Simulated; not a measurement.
# Er2Cs2S6Zn2, PBE: a self-consistent calculation at fixed positions

Program: an electronic-structure code (development build), plane waves with its own PAW datasets. The cell is a known structure type with other elements put in, then strained and with its atoms displaced. It was generated, and needn't be a real material.

## Input

Lengths are in Å, energies in eV and positions fractional. Keys for the starting density, mixing and convergence are left out.

```yaml
crystal:
  lattice:
    - [3.961801, -0.023679, -0.019136]
    - [2.026388, -7.611771, -0.00824]
    - [0.05047, 0.001824, -10.375913]
  atoms:
    - { symbol: Er, position: [0.981376, 0.021496, 0.007682] }
    - { symbol: Er, position: [0.004787, 0.984132, 0.520335] }
    - { symbol: Cs, position: [0.701004, 0.507958, 0.750713] }
    - { symbol: Cs, position: [0.282332, 0.462004, 0.255146] }
    - { symbol: S, position: [0.400343, 0.221241, 0.951723] }
    - { symbol: S, position: [0.648549, 0.743692, 0.467033] }
    - { symbol: S, position: [0.703559, 0.756424, 0.064799] }
    - { symbol: S, position: [0.418283, 0.198455, 0.565383] }
    - { symbol: S, position: [0.027041, 0.917391, 0.742541] }
    - { symbol: S, position: [0.004839, 0.078681, 0.257702] }
    - { symbol: Zn, position: [0.407575, 0.079458, 0.767944] }
    - { symbol: Zn, position: [0.544881, 0.925507, 0.255876] }
kpoints:
  mp_grid: { grid: [5, 3, 2], shift: [0.0, 0.0, 0.0] }
magnetization:
  spin_polarized: false
scf:
  occupations: { method: fermi_dirac }
  lower_state_search: "off"
hamiltonian:
  pseudopotentials: { kind: paw }
  xc: pbe
basis:
  ecutwfc: 420
```

## Result

- Free energy: -47579.2102 eV per cell, -3964.9342 eV per atom (its zero depends on the PAW datasets)
- Energy extrapolated to zero smearing: -47578.6330 eV per cell
- Valence electrons: 122
- k-points at the start of the run: 16
- Spin: not polarised

Electrons near each atom are the smooth valence density's integral over a sphere (radii in Å: Er 1.40, Cs 1.40, S 1.32, Zn 1.40). The spheres may overlap, only waves up to 11 Å⁻¹ are summed, and the values aren't ionic charges.

| Atom | Electrons |
|---|---|
| Er 1 | 20.09 |
| Er 2 | 20.19 |
| Cs 3 | 6.70 |
| Cs 4 | 6.69 |
| S 5 | 5.52 |
| S 6 | 5.28 |
| S 7 | 5.30 |
| S 8 | 5.43 |
| S 9 | 5.57 |
| S 10 | 5.52 |
| Zn 11 | 11.68 |
| Zn 12 | 11.45 |

Long-wave Fourier components of the smooth valence density, as its integral over the cell times exp(-iG·r), in electrons:

| h k l | d, Å | Re | Im |
|---|---|---|---|
| 0 0 1 | 10.376 | 0.11 | 2.12 |
| 0 1 0 | 7.599 | 57.5 | -1.83 |
| 0 1 -1 | 6.132 | -9.02 | -7.84 |
| 0 1 1 | 6.130 | 9.61 | -3.87 |
| 0 0 2 | 5.188 | 9.53 | -5.28 |
| 0 1 -2 | 4.285 | 18.8 | 5.59 |
| 0 1 2 | 4.284 | 23.3 | -3.59 |
| 1 1 0 | 3.845 | 10.2 | -0.28 |
| 1 0 0 | 3.822 | 11.7 | 0.57 |
| 0 2 0 | 3.800 | 41.1 | -3.36 |
| 1 1 1 | 3.616 | 0.25 | 2.76 |
| 1 0 1 | 3.598 | 3.80 | 2.57 |
| 1 1 -1 | 3.594 | -2.86 | -2.81 |
| 1 0 -1 | 3.576 | -3.13 | 1.08 |

This state isn't known to be the ground state.
